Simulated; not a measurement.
# Yb2Ni2Al4, PBE: a self-consistent calculation at fixed positions

Program: an electronic-structure code (development build), plane waves with its own PAW datasets. The cell is strained, with displaced atoms. It was generated, and needn't be a real material.

## Input

Lengths are in Å, energies in eV and positions fractional. Keys for the starting density, mixing and convergence are left out.

```yaml
crystal:
  lattice:
    - [4.102299, 0.022145, -0.020339]
    - [2.024048, -4.852403, 0.040418]
    - [0.034353, 0.069817, -6.844195]
  atoms:
    - { symbol: Yb, position: [0.455257, 0.099442, 0.745688] }
    - { symbol: Yb, position: [0.581685, 0.858296, 0.245135] }
    - { symbol: Ni, position: [0.722841, 0.540393, 0.740925] }
    - { symbol: Ni, position: [0.26276, 0.418781, 0.253322] }
    - { symbol: Al, position: [0.149186, 0.697378, 0.935236] }
    - { symbol: Al, position: [0.855814, 0.291758, 0.43596] }
    - { symbol: Al, position: [0.835752, 0.31938, 0.066705] }
    - { symbol: Al, position: [0.173808, 0.680551, 0.558688] }
kpoints:
  mp_grid: { grid: [5, 4, 3], shift: [0.0, 0.5, 0.0] }
magnetization:
  spin_polarized: true
scf:
  occupations: { method: fermi_dirac, width: 0.0247 }
hamiltonian:
  pseudopotentials: { kind: paw }
  xc: pbe
basis:
  ecutwfc: 420
```

## Result

- Free energy: -41423.4307 eV per cell, -5177.9288 eV per atom (its zero depends on the PAW datasets)
- Energy extrapolated to zero smearing: -41423.4256 eV per cell
- Valence electrons: 96
- k-points at the start of the run: 30
- Spin: collinear, with every site's spin moment under 0.01 μB

Electrons near each atom are the smooth valence density's integral over a sphere (radii in Å: Yb 1.40, Ni 1.38, Al 1.40). The spheres may overlap, only waves up to 11 Å⁻¹ are summed, and the values aren't ionic charges.

| Atom | Electrons |
|---|---|
| Yb 1 | 22.14 |
| Yb 2 | 22.17 |
| Ni 3 | 17.91 |
| Ni 4 | 17.95 |
| Al 5 | 2.26 |
| Al 6 | 2.36 |
| Al 7 | 2.33 |
| Al 8 | 2.33 |

Long-wave Fourier components of the smooth valence density, as its integral over the cell times exp(-iG·r), in electrons:

| h k l | d, Å | Re | Im |
|---|---|---|---|
| 0 0 1 | 6.843 | -1.30 | -0.12 |
| 0 1 0 | 4.862 | -2.79 | 0.05 |
| 0 1 -1 | 4.003 | -11.7 | -1.22 |
| 0 1 1 | 3.926 | 13.7 | 2.79 |
| 1 0 0 | 3.794 | -35.3 | 3.75 |
| 1 1 0 | 3.765 | -39.5 | -1.92 |
| 0 0 2 | 3.421 | -61.9 | -3.07 |
| 1 0 1 | 3.343 | -13.8 | -2.91 |
| 1 1 1 | 3.300 | 14.0 | 4.77 |
| 1 1 -1 | 3.297 | -13.9 | -4.39 |
| 1 0 -1 | 3.295 | 14.1 | 2.90 |
| 0 1 -2 | 2.826 | 0.23 | 0.39 |
| 0 1 2 | 2.772 | 2.04 | -0.11 |
| 1 0 2 | 2.563 | 32.6 | -1.15 |

This state isn't known to be the ground state.
